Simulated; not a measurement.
# Nb2MnBa3O9, a composed functional +U: a self-consistent calculation at fixed positions

Program: an electronic-structure code (development build), plane waves with its own PAW datasets. The cell matches entry 1528696 of the Crystallography Open Database, at 1.032 times its volume per atom.

## Input

Lengths are in Å, energies in eV and positions fractional. Keys for the starting density, mixing and convergence are left out.

```yaml
crystal:
  lattice:
    - [5.87392385, 0.0, 0.0]
    - [-2.93695687, 5.08696323, 0.0]
    - [0.0, 0.0, 7.21918357]
  atoms:
    - { symbol: Nb, position: [0.3333, 0.6667, 0.174] }
    - { symbol: Nb, position: [0.6667, 0.3333, 0.826] }
    - { symbol: Mn, position: [0.0, 0.0, 0.5] }
    - { symbol: Ba, position: [0.0, 0.0, 0.0] }
    - { symbol: Ba, position: [0.3333, 0.6667, 0.6659] }
    - { symbol: Ba, position: [0.6667, 0.3333, 0.3341] }
    - { symbol: O, position: [0.5, 0.0, 0.0] }
    - { symbol: O, position: [0.0, 0.5, 0.0] }
    - { symbol: O, position: [0.5, 0.5, 0.0] }
    - { symbol: O, position: [0.1732, 0.3464, 0.3216] }
    - { symbol: O, position: [0.6536, 0.8268, 0.3216] }
    - { symbol: O, position: [0.1732, 0.8268, 0.3216] }
    - { symbol: O, position: [0.3464, 0.1732, 0.6784] }
    - { symbol: O, position: [0.8268, 0.6536, 0.6784] }
    - { symbol: O, position: [0.8268, 0.1732, 0.6784] }
kpoints:
  mp_grid: { grid: [4, 4, 3], shift: [0.0, 0.0, 0.0] }
magnetization:
  spin_polarized: true
scf:
  occupations: { method: fermi_dirac }
hamiltonian:
  pseudopotentials: { kind: paw }
  xc:
    exchange: { pbe: { weight: 1.0, kappa: 0.563, mu: 0.1354 } }
    correlation: pbesol
  hubbard:
    projectors: all-electron-ortho-atomic
    sites:
      - { species: Mn, l: d, u_eff: 4.44 }
      - { species: Nb, l: d, u_eff: 0.87 }
      - { species: O, l: p, u_eff: 2.51 }
basis:
  ecutwfc: 420
```

## Result

- Free energy: -35550.0139 eV per cell, -2370.0009 eV per atom (its zero depends on the PAW datasets)
- Energy extrapolated to zero smearing: -35550.0139 eV per cell
- Valence electrons: 125
- k-points at the start of the run: 17
- Spin: collinear
- Total spin moment of the cell: about 5.0 μB

Electrons near each atom are the smooth valence density's integral over a sphere (radii in Å: Nb 1.40, Mn 1.40, Ba 1.40, O 0.95). The spheres may overlap, only waves up to 11 Å⁻¹ are summed, and the values aren't ionic charges. The spin moments are the program's own, from other spheres that don't overlap.

| Atom | Electrons | Spin moment, μB |
|---|---|---|
| Nb 1 | 11.84 | 0.02 |
| Nb 2 | 11.84 | 0.02 |
| Mn 3 | 14.12 | 4.24 |
| Ba 4 | 7.36 | 0.00 |
| Ba 5 | 7.35 | 0.00 |
| Ba 6 | 7.35 | 0.00 |
| O 7 | 5.71 | 0.00 |
| O 8 | 5.71 | 0.00 |
| O 9 | 5.71 | 0.00 |
| O 10 | 5.71 | 0.02 |
| O 11 | 5.71 | 0.02 |
| O 12 | 5.71 | 0.02 |
| O 13 | 5.71 | 0.02 |
| O 14 | 5.71 | 0.02 |
| O 15 | 5.71 | 0.02 |

Long-wave Fourier components of the smooth valence density, as its integral over the cell times exp(-iG·r), in electrons:

| h k l | d, Å | Re | Im |
|---|---|---|---|
| 0 0 1 | 7.219 | -1.30 | 0.00 |
| 0 1 0 | 5.087 | 1.47 | 0.00 |
| 1 0 0 | 5.087 | 1.47 | 0.00 |
| 1 -1 0 | 5.087 | 1.46 | 0.00 |
| 0 1 1 | 4.158 | -0.41 | 0.00 |
| 0 1 -1 | 4.158 | -28.9 | 0.00 |
| 1 0 1 | 4.158 | -28.9 | 0.00 |
| 1 0 -1 | 4.158 | -0.41 | 0.00 |
| 1 -1 1 | 4.158 | -0.42 | 0.00 |
| 1 -1 -1 | 4.158 | -28.9 | 0.00 |
| 0 0 2 | 3.610 | -1.40 | 0.00 |
| 0 1 2 | 2.944 | 19.7 | 0.00 |
| 0 1 -2 | 2.944 | 5.01 | 0.00 |
| 1 0 2 | 2.944 | 5.01 | 0.00 |

This state isn't known to be the ground state.
